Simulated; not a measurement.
# Na2Br2, PBE: a self-consistent calculation at fixed positions

Program: an electronic-structure code (development build), plane waves with its own PAW datasets. The cell is a crystal's, with a point defect. It was generated, and needn't be a real material.

## Input

Lengths are in Å, energies in eV and positions fractional. Keys for the starting density, mixing and convergence are left out.

```yaml
crystal:
  lattice:
    - [-3.02075, 6.026327, 3.018316]
    - [3.034379, 0.004615, 3.022715]
    - [3.03725, 3.020541, 0.001744]
  atoms:
    - { symbol: Na, position: [0.010819, 0.023104, 0.991569] }
    - { symbol: Br, position: [0.492689, 0.50511, 0.995168] }
    - { symbol: Br, position: [0.251321, 0.770961, 0.513119] }
    - { symbol: Na, position: [0.733505, 0.244215, 0.515251] }
kpoints:
  mp_grid: { grid: [3, 5, 5], shift: [0.5, 0.5, 0.0] }
magnetization:
  spin_polarized: false
scf:
  occupations: { method: fermi_dirac, width: 0.0392 }
  lower_state_search: "off"
hamiltonian:
  pseudopotentials: { kind: paw }
  xc: pbe
basis:
  ecutwfc: 420
```

## Result

- Free energy: -8541.8270 eV per cell, -2135.4568 eV per atom (its zero depends on the PAW datasets)
- Energy extrapolated to zero smearing: -8541.8270 eV per cell
- Valence electrons: 32
- k-points at the start of the run: 38
- Spin: not polarised

Electrons near each atom are the smooth valence density's integral over a sphere (radii in Å: Na 1.40, Br 1.40). The spheres may overlap, only waves up to 11 Å⁻¹ are summed, and the values aren't ionic charges.

| Atom | Electrons |
|---|---|
| Na 1 | 8.22 |
| Br 2 | 6.05 |
| Br 3 | 6.06 |
| Na 4 | 8.22 |

Long-wave Fourier components of the smooth valence density, as its integral over the cell times exp(-iG·r), in electrons:

| h k l | d, Å | Re | Im |
|---|---|---|---|
| 1 0 0 | 6.970 | 1.19 | 1.22 |
| 0 1 1 | 3.659 | 2.72 | 2.60 |
| 0 1 0 | 3.644 | 3.87 | -4.09 |
| 1 0 1 | 3.642 | 3.58 | -3.58 |
| 1 1 1 | 3.496 | -0.01 | -0.65 |
| 0 0 1 | 3.493 | 0.04 | 1.63 |
| 1 -1 0 | 3.489 | 0.03 | -0.27 |
| 2 0 0 | 3.485 | 0.09 | -2.51 |
| 1 -1 -1 | 3.032 | 18.9 | 1.97 |
| 1 1 0 | 3.021 | 18.8 | -0.84 |
| 2 0 1 | 3.016 | 19.0 | 0.26 |
| 1 0 -1 | 2.777 | 5.03 | -4.68 |
| 2 1 1 | 2.772 | 5.32 | -5.63 |
| 2 -1 0 | 2.771 | 4.82 | -4.15 |

This state isn't known to be the ground state.
